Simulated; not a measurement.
# P2ZrH2O6, r2SCAN: a self-consistent calculation at fixed positions

Program: an electronic-structure code (development build), plane waves with its own PAW datasets. The cell is a slab in vacuum. It was generated, and needn't be a real material.

## Input

Lengths are in Å, energies in eV and positions fractional. Keys for the starting density, mixing and convergence are left out.

```yaml
crystal:
  lattice:
    - [5.447053, 0.0, 0.0]
    - [0.001161, 5.266245, 0.0]
    - [0.0, 0.0, 17.431669]
  atoms:
    - { symbol: P, position: [0.308523, 0.269529, 0.043756] }
    - { symbol: P, position: [0.704137, 0.254727, 0.219598] }
    - { symbol: Zr, position: [0.004925, 0.777102, 0.140146] }
    - { symbol: H, position: [0.548968, 0.222959, 0.045617] }
    - { symbol: H, position: [0.435151, 0.245203, 0.216028] }
    - { symbol: O, position: [0.21568, 0.002199, 0.092268] }
    - { symbol: O, position: [0.237915, 0.756685, 0.230415] }
    - { symbol: O, position: [0.216447, 0.497184, 0.0806] }
    - { symbol: O, position: [0.807384, 0.465241, 0.182635] }
    - { symbol: O, position: [0.772098, 0.79579, 0.038241] }
    - { symbol: O, position: [0.793528, 0.058123, 0.180958] }
kpoints:
  mp_grid: { grid: [4, 4, 1], shift: [0.5, 0.0, 0.0] }
magnetization:
  spin_polarized: false
scf:
  occupations: { method: fermi_dirac }
  lower_state_search: "off"
hamiltonian:
  pseudopotentials: { kind: paw }
  xc: r2scan
basis:
  ecutwfc: 500
```

## Result

- Free energy: -9150.3384 eV per cell, -831.8489 eV per atom (its zero depends on the PAW datasets)
- Energy extrapolated to zero smearing: -9150.1914 eV per cell
- Valence electrons: 60
- k-points at the start of the run: 8
- Spin: not polarised

Electrons near each atom are the smooth valence density's integral over a sphere (radii in Å: P 1.39, Zr 1.40, H 0.66, O 0.95). The spheres may overlap, only waves up to 11 Å⁻¹ are summed, and the values aren't ionic charges.

| Atom | Electrons |
|---|---|
| P 1 | 6.85 |
| P 2 | 9.06 |
| Zr 3 | 10.69 |
| H 4 | 0.78 |
| H 5 | 0.67 |
| O 6 | 5.84 |
| O 7 | 5.48 |
| O 8 | 5.97 |
| O 9 | 6.08 |
| O 10 | 5.39 |
| O 11 | 6.21 |

Long-wave Fourier components of the smooth valence density, as its integral over the cell times exp(-iG·r), in electrons:

| h k l | d, Å | Re | Im |
|---|---|---|---|
| 0 0 1 | 17.432 | 35.8 | -40.5 |
| 0 0 2 | 8.716 | -5.07 | -38.4 |
| 0 0 3 | 5.811 | -16.9 | -10.5 |
| 1 0 0 | 5.447 | 12.3 | -0.71 |
| 0 1 0 | 5.266 | 2.83 | 8.57 |
| 1 0 1 | 5.199 | 9.01 | -11.9 |
| 1 0 -1 | 5.199 | 6.28 | 7.11 |
| 0 1 1 | 5.041 | 7.71 | 3.67 |
| 0 1 -1 | 5.041 | -3.60 | 7.12 |
| 1 0 2 | 4.619 | -3.49 | -17.3 |
| 1 0 -2 | 4.619 | -1.52 | 5.72 |
| 0 1 2 | 4.507 | 6.20 | -2.28 |
| 0 1 -2 | 4.507 | -5.53 | 2.26 |
| 0 0 4 | 4.358 | -2.95 | 2.35 |

This state isn't known to be the ground state.
